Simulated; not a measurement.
# Sn4Nb10Si, r2SCAN: a self-consistent calculation at fixed positions

Program: an electronic-structure code (development build), plane waves with its own PAW datasets. The cell is a crystal's, with a point defect. It was generated, and needn't be a real material.

## Input

Lengths are in Å, energies in eV and positions fractional. Keys for the starting density, mixing and convergence are left out.

```yaml
crystal:
  lattice:
    - [-0.030677, 0.0197, 5.244125]
    - [5.389689, -5.371145, 2.570386]
    - [5.413994, 5.364773, -2.633322]
  atoms:
    - { symbol: Sn, position: [0.656862, 0.492264, 0.822809] }
    - { symbol: Sn, position: [0.151268, 0.170268, 0.485422] }
    - { symbol: Sn, position: [0.320711, 0.500982, 0.162995] }
    - { symbol: Sn, position: [0.847554, 0.84282, 0.523284] }
    - { symbol: Nb, position: [0.220406, 0.8778, 0.275624] }
    - { symbol: Nb, position: [0.08661, 0.718792, 0.843178] }
    - { symbol: Nb, position: [0.801973, 0.122095, 0.68566] }
    - { symbol: Nb, position: [0.892921, 0.291288, 0.120133] }
    - { symbol: Nb, position: [0.286821, 0.281963, 0.864149] }
    - { symbol: Nb, position: [0.435286, 0.849773, 0.716655] }
    - { symbol: Nb, position: [0.72132, 0.727086, 0.140167] }
    - { symbol: Nb, position: [0.599891, 0.139601, 0.283945] }
    - { symbol: Nb, position: [0.736329, 0.48495, 0.500535] }
    - { symbol: Nb, position: [0.229249, 0.48961, 0.501212] }
    - { symbol: Si, position: [0.244165, 0.004914, 0.006034] }
kpoints:
  mp_grid: { grid: [4, 3, 3], shift: [0.5, 0.0, 0.0] }
magnetization:
  spin_polarized: false
scf:
  occupations: { method: fermi_dirac }
  lower_state_search: "off"
hamiltonian:
  pseudopotentials: { kind: paw }
  xc: r2scan
basis:
  ecutwfc: 500
```

## Result

- Free energy: -70429.8186 eV per cell, -4695.3212 eV per atom (its zero depends on the PAW datasets)
- Energy extrapolated to zero smearing: -70429.6387 eV per cell
- Valence electrons: 190
- k-points at the start of the run: 18
- Spin: not polarised

Electrons near each atom are the smooth valence density's integral over a sphere (radii in Å: Sn 1.40, Nb 1.40, Si 1.40). The spheres may overlap, only waves up to 11 Å⁻¹ are summed, and the values aren't ionic charges.

| Atom | Electrons |
|---|---|
| Sn 1 | 12.60 |
| Sn 2 | 12.64 |
| Sn 3 | 12.52 |
| Sn 4 | 12.71 |
| Nb 5 | 11.20 |
| Nb 6 | 11.25 |
| Nb 7 | 11.29 |
| Nb 8 | 11.19 |
| Nb 9 | 11.13 |
| Nb 10 | 11.18 |
| Nb 11 | 11.08 |
| Nb 12 | 11.19 |
| Nb 13 | 11.43 |
| Nb 14 | 11.44 |
| Si 15 | 3.58 |

Long-wave Fourier components of the smooth valence density, as its integral over the cell times exp(-iG·r), in electrons:

| h k l | d, Å | Re | Im |
|---|---|---|---|
| 0 1 0 | 7.626 | -10.3 | -2.29 |
| 0 0 1 | 7.618 | -14.3 | 1.98 |
| 0 1 1 | 5.402 | -15.3 | 0.12 |
| 0 1 -1 | 5.378 | -7.63 | 3.33 |
| 1 0 -1 | 4.739 | -4.00 | -4.96 |
| 1 0 0 | 4.727 | 2.54 | -0.36 |
| 1 1 -1 | 4.699 | -0.61 | -3.84 |
| 1 1 0 | 4.696 | 5.42 | -0.75 |
| 0 2 0 | 3.813 | -5.68 | 5.82 |
| 0 0 2 | 3.809 | -7.58 | -6.33 |
| 1 -1 -1 | 3.577 | -9.69 | -6.87 |
| 1 -1 0 | 3.568 | 8.55 | 1.28 |
| 1 0 -2 | 3.563 | 4.83 | 2.34 |
| 1 0 1 | 3.548 | -11.8 | -3.12 |

This state isn't known to be the ground state.
